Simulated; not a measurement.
# Br4Be2, r2SCAN: a self-consistent calculation at fixed positions

Program: an electronic-structure code (development build), plane waves with its own PAW datasets. The cell is a known structure type with other elements put in, then strained and with its atoms displaced. It was generated, and needn't be a real material.

## Input

Lengths are in Å, energies in eV and positions fractional. Keys for the starting density, mixing and convergence are left out.

```yaml
crystal:
  lattice:
    - [0.093089, 0.020279, 5.431417]
    - [5.489168, -0.040958, 0.094122]
    - [2.660039, 4.990584, -2.649624]
  atoms:
    - { symbol: Br, position: [0.094758, 0.097756, 0.217079] }
    - { symbol: Br, position: [0.880695, 0.912268, 0.758515] }
    - { symbol: Br, position: [0.414711, 0.295926, 0.76004] }
    - { symbol: Br, position: [0.600686, 0.689327, 0.207192] }
    - { symbol: Be, position: [0.274522, 0.969724, 0.018067] }
    - { symbol: Be, position: [0.74561, 0.977886, 0.010744] }
kpoints:
  mp_grid: { grid: [4, 4, 4], shift: [0.0, 0.0, 0.5] }
magnetization:
  spin_polarized: false
scf:
  occupations: { method: fermi_dirac }
  lower_state_search: "off"
hamiltonian:
  pseudopotentials: { kind: paw }
  xc: r2scan
basis:
  ecutwfc: 500
```

## Result

- Free energy: -11363.7995 eV per cell, -1893.9666 eV per atom (its zero depends on the PAW datasets)
- Energy extrapolated to zero smearing: -11363.7995 eV per cell
- Valence electrons: 32
- k-points at the start of the run: 32
- Spin: not polarised

Electrons near each atom are the smooth valence density's integral over a sphere (radii in Å: Br 1.40, Be 1.31). The spheres may overlap, only waves up to 11 Å⁻¹ are summed, and the values aren't ionic charges.

| Atom | Electrons |
|---|---|
| Br 1 | 6.25 |
| Br 2 | 6.24 |
| Br 3 | 6.29 |
| Br 4 | 6.42 |
| Be 5 | 2.64 |
| Be 6 | 2.94 |

Long-wave Fourier components of the smooth valence density, as its integral over the cell times exp(-iG·r), in electrons:

| h k l | d, Å | Re | Im |
|---|---|---|---|
| 0 0 1 | 5.021 | 5.42 | 0.20 |
| 0 1 0 | 4.846 | 7.35 | -0.07 |
| 1 0 0 | 4.792 | -0.71 | 1.01 |
| 0 1 1 | 4.784 | 6.47 | 1.22 |
| 1 0 -1 | 4.760 | 0.33 | 1.05 |
| 1 1 0 | 3.927 | 0.42 | 0.15 |
| 1 -1 -1 | 3.794 | -2.11 | 0.85 |
| 1 1 -1 | 3.101 | 11.5 | -0.72 |
| 1 1 1 | 3.085 | -11.6 | -1.22 |
| 1 -1 0 | 3.051 | 10.4 | 0.26 |
| 1 -1 -2 | 3.004 | -10.8 | 1.89 |
| 0 1 -1 | 2.877 | -0.98 | 0.21 |
| 1 0 1 | 2.859 | -0.71 | -0.20 |
| 1 0 -2 | 2.839 | -0.06 | -0.53 |

This state isn't known to be the ground state.
